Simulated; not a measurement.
# Ti8Si8, a composed functional: a self-consistent calculation at fixed positions

Program: an electronic-structure code (development build), plane waves with its own PAW datasets. The cell is a slab in vacuum. It was generated, and needn't be a real material.

## Input

Lengths are in Å, energies in eV and positions fractional. Keys for the starting density, mixing and convergence are left out.

```yaml
crystal:
  lattice:
    - [5.005301, 0.0, 0.0]
    - [-0.042041, 3.656596, 0.0]
    - [0.0, 0.0, 25.077685]
  atoms:
    - { symbol: Ti, position: [0.010952, 0.010358, 0.024937] }
    - { symbol: Ti, position: [0.019013, 0.017537, 0.280366] }
    - { symbol: Ti, position: [0.508145, 0.474372, 0.026355] }
    - { symbol: Ti, position: [0.51193, 0.511457, 0.273992] }
    - { symbol: Si, position: [0.641044, 0.993633, 0.094642] }
    - { symbol: Si, position: [0.653786, 0.055794, 0.339707] }
    - { symbol: Si, position: [0.630605, 0.021004, 0.211564] }
    - { symbol: Si, position: [0.668584, 0.028553, 0.462142] }
    - { symbol: Si, position: [0.114146, 0.506732, 0.226377] }
    - { symbol: Si, position: [0.110849, 0.541803, 0.47658] }
    - { symbol: Si, position: [0.080572, 0.535112, 0.078095] }
    - { symbol: Si, position: [0.113399, 0.526265, 0.331429] }
    - { symbol: Ti, position: [0.500671, 0.51488, 0.148965] }
    - { symbol: Ti, position: [0.536835, 0.519179, 0.399799] }
    - { symbol: Ti, position: [0.007512, 0.983168, 0.153093] }
    - { symbol: Ti, position: [0.02876, 0.038342, 0.400659] }
kpoints:
  mp_grid: { grid: [4, 5, 1], shift: [0.5, 0.0, 0.0] }
magnetization:
  spin_polarized: false
scf:
  occupations: { method: fermi_dirac }
  lower_state_search: "off"
hamiltonian:
  pseudopotentials: { kind: paw }
  xc: { exchange: r2scan, correlation: pbesol }
basis:
  ecutwfc: 500
```

## Result

- Free energy: -25188.1065 eV per cell, -1574.2567 eV per atom (its zero depends on the PAW datasets)
- Energy extrapolated to zero smearing: -25187.8406 eV per cell
- Valence electrons: 128
- k-points at the start of the run: 10
- Spin: not polarised

Electrons near each atom are the smooth valence density's integral over a sphere (radii in Å: Ti 1.40, Si 1.40). The spheres may overlap, only waves up to 11 Å⁻¹ are summed, and the values aren't ionic charges.

| Atom | Electrons |
|---|---|
| Ti 1 | 11.06 |
| Ti 2 | 11.73 |
| Ti 3 | 10.75 |
| Ti 4 | 11.34 |
| Si 5 | 3.90 |
| Si 6 | 3.91 |
| Si 7 | 3.81 |
| Si 8 | 3.30 |
| Si 9 | 3.90 |
| Si 10 | 2.96 |
| Si 11 | 3.86 |
| Si 12 | 3.96 |
| Ti 13 | 11.23 |
| Ti 14 | 11.13 |
| Ti 15 | 11.18 |
| Ti 16 | 11.19 |

Long-wave Fourier components of the smooth valence density, as its integral over the cell times exp(-iG·r), in electrons:

| h k l | d, Å | Re | Im |
|---|---|---|---|
| 0 0 1 | 25.078 | 10.5 | -80.5 |
| 0 0 2 | 12.539 | -0.22 | 0.38 |
| 0 0 3 | 8.359 | 13.1 | -23.7 |
| 0 0 4 | 6.269 | 1.11 | -2.51 |
| 0 0 5 | 5.016 | 13.5 | -12.1 |
| 1 0 0 | 5.005 | 2.08 | 1.46 |
| 1 0 1 | 4.908 | -0.29 | -1.61 |
| 1 0 -1 | 4.908 | -1.97 | 0.00 |
| 1 0 2 | 4.648 | 0.16 | 2.16 |
| 1 0 -2 | 4.648 | 1.17 | -0.50 |
| 1 0 3 | 4.294 | 3.66 | -0.49 |
| 1 0 -3 | 4.294 | -1.03 | -0.89 |
| 0 0 6 | 4.180 | 1.02 | -0.32 |
| 1 0 4 | 3.911 | -0.05 | -3.51 |

This state isn't known to be the ground state.
